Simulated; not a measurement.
# Cu2Sc2C4, PBE: a self-consistent calculation at fixed positions

Program: an electronic-structure code (development build), plane waves with its own PAW datasets. The cell is a known structure type with other elements put in, at an estimated volume. It was generated, and needn't be a real material.

## Input

Lengths are in Å, energies in eV and positions fractional. Keys for the starting density, mixing and convergence are left out.

```yaml
crystal:
  lattice:
    - [1.592406, 2.758124, 0.0]
    - [-1.592406, 2.758124, 0.0]
    - [0.0, 0.0, 11.289833]
  atoms:
    - { symbol: Cu, position: [0.3333, 0.3334, 0.25] }
    - { symbol: Cu, position: [0.6666, 0.6667, 0.75] }
    - { symbol: Sc, position: [0.0, 0.0, 0.0] }
    - { symbol: Sc, position: [0.0, 0.0, 0.5] }
    - { symbol: C, position: [0.3333, 0.3334, 0.0895] }
    - { symbol: C, position: [0.6666, 0.6667, 0.5895] }
    - { symbol: C, position: [0.3333, 0.3334, 0.4105] }
    - { symbol: C, position: [0.6667, 0.6667, 0.9105] }
kpoints:
  mp_grid: { grid: [6, 6, 2], shift: [0.0, 0.0, 0.0] }
magnetization:
  spin_polarized: false
scf:
  occupations: { method: fermi_dirac }
  lower_state_search: "off"
hamiltonian:
  pseudopotentials: { kind: paw }
  xc: pbe
basis:
  ecutwfc: 420
```

## Result

- Free energy: -18514.9042 eV per cell, -2314.3630 eV per atom (its zero depends on the PAW datasets)
- Energy extrapolated to zero smearing: -18514.8441 eV per cell
- Valence electrons: 76
- k-points at the start of the run: 40
- Spin: not polarised

Electrons near each atom are the smooth valence density's integral over a sphere (radii in Å: Cu 1.40, Sc 1.40, C 1.06). The spheres may overlap, only waves up to 11 Å⁻¹ are summed, and the values aren't ionic charges.

| Atom | Electrons |
|---|---|
| Cu 1 | 19.05 |
| Cu 2 | 19.05 |
| Sc 3 | 10.59 |
| Sc 4 | 10.59 |
| C 5 | 3.76 |
| C 6 | 3.76 |
| C 7 | 3.76 |
| C 8 | 3.76 |

Long-wave Fourier components of the smooth valence density, as its integral over the cell times exp(-iG·r), in electrons:

| h k l | d, Å | Re | Im |
|---|---|---|---|
| 0 0 2 | 5.645 | -10.4 | 0.00 |
| 0 0 4 | 2.822 | 34.9 | 0.00 |
| 0 1 0 | 2.758 | -6.36 | 0.01 |
| 1 0 0 | 2.758 | -6.36 | -0.01 |
| 1 1 0 | 2.758 | -6.35 | 0.00 |
| 0 1 1 | 2.679 | -27.5 | 0.01 |
| 0 1 -1 | 2.679 | 27.5 | -0.01 |
| 1 0 1 | 2.679 | -27.5 | -0.01 |
| 1 0 -1 | 2.679 | 27.5 | 0.01 |
| 1 1 1 | 2.679 | 27.5 | 0.00 |
| 1 1 -1 | 2.679 | -27.5 | 0.00 |
| 0 1 2 | 2.478 | 22.2 | 0.00 |
| 0 1 -2 | 2.478 | 22.2 | 0.00 |
| 1 0 2 | 2.478 | 22.2 | 0.00 |

This state isn't known to be the ground state.
